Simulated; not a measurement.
# SeW2, HSE06: a self-consistent calculation at fixed positions

Program: an electronic-structure code (development build), plane waves with its own PAW datasets. The cell is a known structure type with other elements put in, at an estimated volume. It was generated, and needn't be a real material.

## Input

Lengths are in Å, energies in eV and positions fractional. Keys for the starting density, mixing and convergence are left out.

```yaml
crystal:
  lattice:
    - [0.0, 3.523539, 3.523539]
    - [3.523539, 0.0, 3.523539]
    - [3.523539, 3.523539, 0.0]
  atoms:
    - { symbol: Se, position: [0.0, 0.0, 0.0] }
    - { symbol: W, position: [0.25, 0.25, 0.25] }
    - { symbol: W, position: [0.75, 0.75, 0.75] }
kpoints:
  mp_grid: { grid: [3, 3, 3], shift: [0, 0, 0] }
magnetization:
  spin_polarized: false
scf:
  occupations: { method: fermi_dirac }
hamiltonian:
  pseudopotentials: { kind: paw }
  xc: hse06
basis:
  ecutwfc: 420
```

## Result

The hybrid ran on the mesh above. Its free energy and density were then corrected to a 5×5×5 mesh, by adding the change that a PBE run showed between the two meshes.

- Free energy: -26231.4383 eV per cell, -8743.8128 eV per atom (its zero depends on the PAW datasets)
- Valence electrons: 44
- k-points at the start of the run: 4
- Spin: not polarised

Electrons near each atom are the smooth valence density's integral over a sphere (radii in Å: Se 1.40, W 1.40). The spheres may overlap, only waves up to 11 Å⁻¹ are summed, and the values aren't ionic charges.

| Atom | Electrons |
|---|---|
| Se 1 | 14.78 |
| W 2 | 11.72 |
| W 3 | 11.72 |

Long-wave Fourier components of the smooth valence density, as its integral over the cell times exp(-iG·r), in electrons:

| h k l | d, Å | Re | Im |
|---|---|---|---|
| 0 0 1 | 4.069 | 12.6 | 0.00 |
| 0 1 0 | 4.069 | 12.6 | 0.00 |
| 1 0 0 | 4.069 | 12.6 | 0.00 |
| 1 1 1 | 4.069 | 12.6 | 0.00 |
| 0 1 1 | 3.523 | -4.99 | 0.00 |
| 1 0 1 | 3.523 | -4.99 | 0.00 |
| 1 1 0 | 3.523 | -4.99 | 0.00 |
| 0 1 -1 | 2.491 | 20.7 | 0.00 |
| 1 0 -1 | 2.491 | 20.7 | 0.00 |
| 1 1 2 | 2.491 | 20.7 | 0.00 |
| 1 2 1 | 2.491 | 20.7 | 0.00 |
| 1 -1 0 | 2.491 | 20.7 | 0.00 |
| 2 1 1 | 2.491 | 20.7 | 0.00 |
| 0 1 2 | 2.125 | 8.12 | 0.00 |

This state isn't known to be the ground state.
